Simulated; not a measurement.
# Sr4Si4N8, PBE: a self-consistent calculation at fixed positions

Program: an electronic-structure code (development build), plane waves with its own PAW datasets. The cell is strained, with displaced atoms. It was generated, and needn't be a real material.

## Input

Lengths are in Å, energies in eV and positions fractional. Keys for the starting density, mixing and convergence are left out.

```yaml
crystal:
  lattice:
    - [6.200652, -0.024873, 0.052784]
    - [-0.030316, 7.551187, 0.10404]
    - [-2.229762, 0.081141, 5.16491]
  atoms:
    - { symbol: Sr, position: [0.327688, 0.552833, 0.126859] }
    - { symbol: Sr, position: [0.654176, 0.099252, 0.329656] }
    - { symbol: Sr, position: [0.683992, 0.428161, 0.818098] }
    - { symbol: Sr, position: [0.341468, 0.90204, 0.698553] }
    - { symbol: Si, position: [0.095416, 0.160168, 0.04346] }
    - { symbol: Si, position: [0.864162, 0.61862, 0.429924] }
    - { symbol: Si, position: [0.888286, 0.863657, 0.936238] }
    - { symbol: Si, position: [0.09211, 0.370334, 0.581742] }
    - { symbol: "N", position: [0.164643, 0.5807, 0.556671] }
    - { symbol: "N", position: [0.752122, 0.092272, 0.841527] }
    - { symbol: "N", position: [0.809711, 0.41178, 0.420674] }
    - { symbol: "N", position: [0.20533, 0.910925, 0.056183] }
    - { symbol: "N", position: [0.242634, 0.201737, 0.359887] }
    - { symbol: "N", position: [0.782846, 0.74186, 0.123005] }
    - { symbol: "N", position: [0.808943, 0.807692, 0.604578] }
    - { symbol: "N", position: [0.206381, 0.255827, 0.820179] }
kpoints:
  mp_grid: { grid: [3, 3, 4], shift: [0.0, 0.0, 0.5] }
magnetization:
  spin_polarized: false
scf:
  occupations: { method: fermi_dirac }
  lower_state_search: "off"
hamiltonian:
  pseudopotentials: { kind: paw }
  xc: pbe
basis:
  ecutwfc: 420
```

## Result

- Free energy: -19804.1523 eV per cell, -1237.7595 eV per atom (its zero depends on the PAW datasets)
- Energy extrapolated to zero smearing: -19804.1519 eV per cell
- Valence electrons: 96
- k-points at the start of the run: 18
- Spin: not polarised

Electrons near each atom are the smooth valence density's integral over a sphere (radii in Å: Sr 1.40, Si 1.40, N 1.02). The spheres may overlap, only waves up to 11 Å⁻¹ are summed, and the values aren't ionic charges.

| Atom | Electrons |
|---|---|
| Sr 1 | 8.02 |
| Sr 2 | 8.07 |
| Sr 3 | 8.06 |
| Sr 4 | 8.06 |
| Si 5 | 4.80 |
| Si 6 | 5.85 |
| Si 7 | 5.19 |
| Si 8 | 6.51 |
| N 9 | 5.18 |
| N 10 | 4.84 |
| N 11 | 5.35 |
| N 12 | 4.91 |
| N 13 | 4.87 |
| N 14 | 5.05 |
| N 15 | 4.94 |
| N 16 | 5.27 |

Long-wave Fourier components of the smooth valence density, as the integral over the cell of the density times exp(-iG·r), in electrons:

| h k l | d, Å | Re | Im |
|---|---|---|---|
| 0 1 0 | 7.549 | 0.18 | -1.72 |
| 1 0 0 | 5.714 | 2.64 | 1.09 |
| 0 0 1 | 5.182 | -0.38 | 4.28 |
| 1 0 -1 | 4.901 | -2.45 | -4.82 |
| 1 1 0 | 4.564 | -3.53 | 1.42 |
| 1 -1 0 | 4.548 | -1.95 | -1.72 |
| 0 1 1 | 4.329 | 3.58 | 4.11 |
| 0 1 -1 | 4.218 | 4.19 | 0.57 |
| 1 -1 -1 | 4.155 | 8.20 | 2.95 |
| 1 1 -1 | 4.068 | 4.20 | -3.63 |
| 0 2 0 | 3.774 | 3.73 | 1.55 |
| 1 0 1 | 3.260 | -2.54 | -1.96 |
| 1 2 0 | 3.154 | -7.15 | 1.16 |
| 1 -2 0 | 3.144 | -4.96 | -1.78 |

This state isn't known to be the ground state.
